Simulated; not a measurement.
# Pd5Ba, a composed functional: a self-consistent calculation at fixed positions

Program: an electronic-structure code (development build), plane waves with its own PAW datasets. The cell is a known structure type with other elements put in, at an estimated volume. It was generated, and needn't be a real material.

## Input

Lengths are in Å, energies in eV and positions fractional. Keys for the starting density, mixing and convergence are left out.

```yaml
crystal:
  lattice:
    - [2.65599542, 4.60031544, 0.0]
    - [-2.65599542, 4.60031544, 0.0]
    - [0.0, 0.0, 4.24025765]
  atoms:
    - { symbol: Pd, position: [0.3333, 0.3334, 0.0] }
    - { symbol: Pd, position: [0.6666, 0.6667, 0.0] }
    - { symbol: Ba, position: [0.0, 0.0, 0.0] }
    - { symbol: Pd, position: [0.5, 0.5, 0.5] }
    - { symbol: Pd, position: [0.5, 0.0, 0.5] }
    - { symbol: Pd, position: [0.0, 0.5, 0.5] }
kpoints:
  mp_grid: { grid: [4, 4, 4], shift: [0.0, 0.0, 0.5] }
magnetization:
  spin_polarized: false
scf:
  occupations: { method: methfessel_paxton, width: 0.1484 }
  lower_state_search: "off"
hamiltonian:
  pseudopotentials: { kind: paw }
  xc: { exchange: pbe, correlation: lyp }
basis:
  ecutwfc: 420
```

## Result

- Free energy: -40794.7872 eV per cell, -6799.1312 eV per atom (its zero depends on the PAW datasets)
- Energy extrapolated to zero smearing: -40794.7810 eV per cell
- Valence electrons: 100
- k-points at the start of the run: 14
- Spin: not polarised

Electrons near each atom are the smooth valence density's integral over a sphere (radii in Å: Pd 1.40, Ba 1.40). The spheres may overlap, only waves up to 11 Å⁻¹ are summed, and the values aren't ionic charges.

| Atom | Electrons |
|---|---|
| Pd 1 | 17.54 |
| Pd 2 | 17.54 |
| Ba 3 | 7.52 |
| Pd 4 | 17.55 |
| Pd 5 | 17.55 |
| Pd 6 | 17.55 |

Long-wave Fourier components of the smooth valence density, as its integral over the cell times exp(-iG·r), in electrons:

| h k l | d, Å | Re | Im |
|---|---|---|---|
| 0 1 0 | 4.600 | -23.6 | 0.00 |
| 1 0 0 | 4.600 | -23.6 | 0.00 |
| 1 1 0 | 4.600 | -23.6 | 0.00 |
| 0 0 1 | 4.240 | -8.64 | 0.00 |
| 0 1 1 | 3.118 | 3.67 | 0.00 |
| 0 1 -1 | 3.118 | 3.67 | 0.00 |
| 1 0 1 | 3.118 | 3.67 | 0.00 |
| 1 0 -1 | 3.118 | 3.67 | 0.00 |
| 1 1 1 | 3.118 | 3.67 | 0.00 |
| 1 1 -1 | 3.118 | 3.67 | 0.00 |
| 1 -1 0 | 2.656 | 13.0 | 0.01 |
| 1 2 0 | 2.656 | 13.0 | -0.01 |
| 2 1 0 | 2.656 | 13.0 | 0.01 |
| 0 2 0 | 2.300 | 19.6 | 0.01 |

This state isn't known to be the ground state.
